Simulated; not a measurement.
# Ag2ErIn, PBE: a self-consistent calculation at fixed positions

Program: an electronic-structure code (development build), plane waves with its own PAW datasets. The cell is strained, with displaced atoms. It was generated, and needn't be a real material.

## Input

Lengths are in Å, energies in eV and positions fractional. Keys for the starting density, mixing and convergence are left out.

```yaml
crystal:
  lattice:
    - [0.007201, 3.368303, 3.492271]
    - [3.479604, 0.009173, 3.490299]
    - [3.47702, 3.363747, 0.011757]
  atoms:
    - { symbol: Ag, position: [0.237447, 0.225091, 0.309829] }
    - { symbol: Ag, position: [0.7198, 0.752118, 0.757635] }
    - { symbol: Er, position: [0.010606, 0.009226, 0.998638] }
    - { symbol: In, position: [0.496103, 0.470908, 0.500973] }
kpoints:
  mp_grid: { grid: [5, 5, 5], shift: [0.0, 0.5, 0.0] }
magnetization:
  spin_polarized: false
scf:
  occupations: { method: methfessel_paxton, width: 0.2812 }
  lower_state_search: "off"
hamiltonian:
  pseudopotentials: { kind: paw }
  xc: pbe
basis:
  ecutwfc: 420
```

## Result

- Free energy: -32865.6747 eV per cell, -8216.4187 eV per atom (its zero depends on the PAW datasets)
- Energy extrapolated to zero smearing: -32865.6258 eV per cell
- Valence electrons: 73
- k-points at the start of the run: 63
- Spin: not polarised

Electrons near each atom are the smooth valence density's integral over a sphere (radii in Å: Ag 1.40, Er 1.40, In 1.40). The spheres may overlap, only waves up to 11 Å⁻¹ are summed, and the values aren't ionic charges.

| Atom | Electrons |
|---|---|
| Ag 1 | 18.18 |
| Ag 2 | 18.17 |
| Er 3 | 20.11 |
| In 4 | 11.54 |

Long-wave Fourier components of the smooth valence density, as its integral over the cell times exp(-iG·r), in electrons:

| h k l | d, Å | Re | Im |
|---|---|---|---|
| 1 1 1 | 3.982 | 11.7 | -3.86 |
| 1 0 0 | 3.971 | 5.95 | -1.58 |
| 0 1 0 | 3.968 | 10.3 | -2.49 |
| 0 0 1 | 3.964 | 2.87 | 1.24 |
| 1 1 0 | 3.485 | -3.13 | -5.93 |
| 0 1 1 | 3.475 | -3.21 | 4.60 |
| 1 0 1 | 3.361 | -2.68 | 1.32 |
| 1 2 1 | 2.464 | 39.3 | 1.51 |
| 1 0 -1 | 2.457 | 38.5 | 6.42 |
| 2 1 1 | 2.424 | 38.5 | 1.73 |
| 1 1 2 | 2.418 | 37.7 | -4.48 |
| 0 1 -1 | 2.415 | 37.7 | 5.97 |
| 1 -1 0 | 2.414 | 38.9 | 0.24 |
| 2 2 1 | 2.098 | 4.11 | -4.98 |

This state isn't known to be the ground state.
